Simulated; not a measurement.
# Pb2Yb2, r2SCAN: a self-consistent calculation at fixed positions

Program: an electronic-structure code (development build), plane waves with its own PAW datasets. The cell is strained, with displaced atoms. It was generated, and needn't be a real material.

## Input

Lengths are in Å, energies in eV and positions fractional. Keys for the starting density, mixing and convergence are left out.

```yaml
crystal:
  lattice:
    - [5.158798, 0.00754, -0.039452]
    - [0.00754, 5.217566, -0.023954]
    - [-0.034471, -0.02093, 4.569897]
  atoms:
    - { symbol: Pb, position: [0.991726, 0.986071, 0.993728] }
    - { symbol: Pb, position: [0.517651, 0.499071, 0.002442] }
    - { symbol: Yb, position: [0.995295, 0.502233, 0.532552] }
    - { symbol: Yb, position: [0.49949, 0.986341, 0.50157] }
kpoints:
  mp_grid: { grid: [4, 4, 4], shift: [0.0, 0.5, 0.0] }
magnetization:
  spin_polarized: false
scf:
  occupations: { method: fermi_dirac }
  lower_state_search: standard
hamiltonian:
  pseudopotentials: { kind: paw }
  xc: r2scan
basis:
  ecutwfc: 500
```

## Result

- Free energy: -51455.7802 eV per cell, -12863.9450 eV per atom (its zero depends on the PAW datasets)
- Energy extrapolated to zero smearing: -51455.6822 eV per cell
- Valence electrons: 76
- k-points at the start of the run: 32
- Spin: not polarised

Electrons near each atom are the smooth valence density's integral over a sphere (radii in Å: Pb 1.40, Yb 1.40). The spheres may overlap, only waves up to 11 Å⁻¹ are summed, and the values aren't ionic charges.

| Atom | Electrons |
|---|---|
| Pb 1 | 12.09 |
| Pb 2 | 12.09 |
| Yb 3 | 21.97 |
| Yb 4 | 21.96 |

Long-wave Fourier components of the smooth valence density, as its integral over the cell times exp(-iG·r), in electrons:

| h k l | d, Å | Re | Im |
|---|---|---|---|
| 0 1 0 | 5.217 | -0.12 | 2.98 |
| 1 0 0 | 5.158 | 0.05 | 2.36 |
| 0 0 1 | 4.569 | -18.3 | 4.49 |
| 1 1 0 | 3.673 | -18.3 | -1.60 |
| 1 -1 0 | 3.663 | -18.2 | -0.68 |
| 0 1 -1 | 3.453 | -0.24 | 1.88 |
| 1 0 -1 | 3.446 | 0.53 | -2.97 |
| 0 1 1 | 3.422 | -0.44 | -4.02 |
| 1 0 1 | 3.395 | 0.29 | 4.75 |
| 1 1 -1 | 2.887 | 46.0 | 5.18 |
| 1 -1 -1 | 2.864 | 45.6 | 1.52 |
| 1 -1 1 | 2.852 | 45.7 | -4.93 |
| 1 1 1 | 2.839 | 45.4 | -1.33 |
| 0 2 0 | 2.609 | 42.6 | 3.34 |

This state isn't known to be the ground state.
